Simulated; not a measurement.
# Ba2ZnCo2, PBE: a self-consistent calculation at fixed positions

Program: an electronic-structure code (development build), plane waves with its own PAW datasets. The cell is a known structure type with other elements put in, at an estimated volume. It was generated, and needn't be a real material.

## Input

Lengths are in Å, energies in eV and positions fractional. Keys for the starting density, mixing and convergence are left out.

```yaml
crystal:
  lattice:
    - [0.0, 4.25088, 0.0]
    - [4.25088, 0.0, 0.0]
    - [2.12544, 2.12544, -6.682952]
  atoms:
    - { symbol: Ba, position: [0.3443, 0.3443, 0.3114] }
    - { symbol: Ba, position: [0.6557, 0.6557, 0.6886] }
    - { symbol: Zn, position: [0.0, 0.0, 0.0] }
    - { symbol: Co, position: [0.1411, 0.1411, 0.7178] }
    - { symbol: Co, position: [0.8589, 0.8589, 0.2822] }
kpoints:
  mp_grid: { grid: [5, 5, 3], shift: [0.0, 0.0, 0.0] }
magnetization:
  spin_polarized: false
scf:
  occupations: { method: fermi_dirac, width: 0.0769 }
  lower_state_search: "off"
hamiltonian:
  pseudopotentials: { kind: paw }
  xc: pbe
basis:
  ecutwfc: 420
```

## Result

- Free energy: -25464.2823 eV per cell, -5092.8565 eV per atom (its zero depends on the PAW datasets)
- Energy extrapolated to zero smearing: -25464.2039 eV per cell
- Valence electrons: 66
- k-points at the start of the run: 24
- Spin: not polarised

Electrons near each atom are the smooth valence density's integral over a sphere (radii in Å: Ba 1.40, Zn 1.40, Co 1.39). The spheres may overlap, only waves up to 11 Å⁻¹ are summed, and the values aren't ionic charges.

| Atom | Electrons |
|---|---|
| Ba 1 | 7.50 |
| Ba 2 | 7.50 |
| Zn 3 | 12.63 |
| Co 4 | 17.05 |
| Co 5 | 17.05 |

Long-wave Fourier components of the smooth valence density, as its integral over the cell times exp(-iG·r), in electrons:

| h k l | d, Å | Re | Im |
|---|---|---|---|
| 0 0 1 | 6.683 | -1.25 | 0.00 |
| 0 1 0 | 4.051 | 22.0 | 0.00 |
| 0 1 1 | 4.051 | 22.0 | 0.00 |
| 1 0 0 | 4.051 | 22.0 | 0.00 |
| 1 0 1 | 4.051 | 22.0 | 0.00 |
| 0 0 2 | 3.341 | -21.7 | 0.00 |
| 0 1 2 | 3.076 | -7.17 | 0.00 |
| 0 1 -1 | 3.076 | -7.17 | 0.00 |
| 1 0 2 | 3.076 | -7.17 | 0.00 |
| 1 0 -1 | 3.076 | -7.17 | 0.00 |
| 1 1 1 | 3.006 | 40.5 | 0.00 |
| 1 -1 0 | 3.006 | 40.5 | 0.00 |
| 1 1 0 | 2.741 | 1.02 | 0.00 |
| 1 1 2 | 2.741 | 1.02 | 0.00 |

This state isn't known to be the ground state.
